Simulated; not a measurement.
# K2RuO2, a composed functional: a self-consistent calculation at fixed positions

Program: an electronic-structure code (development build), plane waves with its own PAW datasets. The cell is a known structure type with other elements put in, at an estimated volume. It was generated, and needn't be a real material.

## Input

Lengths are in Å, energies in eV and positions fractional. Keys for the starting density, mixing and convergence are left out.

```yaml
crystal:
  lattice:
    - [0.0, 4.043798, 0.0]
    - [4.043798, 0.0, 0.0]
    - [2.021899, 2.021899, -6.566977]
  atoms:
    - { symbol: K, position: [0.6574, 0.6574, 0.6852] }
    - { symbol: K, position: [0.3426, 0.3426, 0.3148] }
    - { symbol: Ru, position: [0.0, 0.0, 0.0], spin: 2.0 }
    - { symbol: O, position: [0.8686, 0.8686, 0.2628] }
    - { symbol: O, position: [0.1314, 0.1314, 0.7372] }
kpoints:
  mp_grid: { grid: [3, 3, 2], shift: [0, 0, 0] }
magnetization:
  spin_polarized: true
scf:
  occupations: { method: gaussian, width: 0.0138 }
hamiltonian:
  pseudopotentials: { kind: paw }
  xc:
    exchange: pbe
    correlation: pbe
    exx: [{ coeff: 0.234, omega: 0.673 }, { coeff: 0.087 }]
basis:
  ecutwfc: 420
```

## Result

The hybrid ran on the mesh above. Its free energy and density were then corrected to a 5×5×3 mesh, by adding the change that a PBE run showed between the two meshes.

- Free energy: -10091.1372 eV per cell, -2018.2274 eV per atom (its zero depends on the PAW datasets)
- Valence electrons: 46
- k-points at the start of the run: 8
- Spin: collinear, with every site's spin moment under 0.01 μB

Electrons near each atom are the smooth valence density's integral over a sphere (radii in Å: K 1.40, Ru 1.40, O 0.95). The spheres may overlap, only waves up to 11 Å⁻¹ are summed, and the values aren't ionic charges.

| Atom | Electrons |
|---|---|
| K 1 | 7.85 |
| K 2 | 7.85 |
| Ru 3 | 16.08 |
| O 4 | 5.75 |
| O 5 | 5.75 |

Long-wave Fourier components of the smooth valence density, as its integral over the cell times exp(-iG·r), in electrons:

| h k l | d, Å | Re | Im |
|---|---|---|---|
| 0 0 1 | 6.567 | 7.40 | 0.00 |
| 0 1 0 | 3.865 | 11.7 | 0.00 |
| 0 1 1 | 3.865 | 11.7 | 0.00 |
| 1 0 0 | 3.865 | 11.7 | 0.00 |
| 1 0 1 | 3.865 | 11.7 | 0.00 |
| 0 0 2 | 3.284 | -6.30 | 0.00 |
| 0 1 2 | 2.970 | 12.3 | 0.00 |
| 0 1 -1 | 2.970 | 12.3 | 0.00 |
| 1 0 2 | 2.970 | 12.3 | 0.00 |
| 1 0 -1 | 2.970 | 12.3 | 0.00 |
| 1 1 1 | 2.859 | 27.3 | 0.00 |
| 1 -1 0 | 2.859 | 27.3 | 0.00 |
| 1 1 0 | 2.622 | 3.91 | 0.00 |
| 1 1 2 | 2.622 | 3.91 | 0.00 |

This state isn't known to be the ground state.
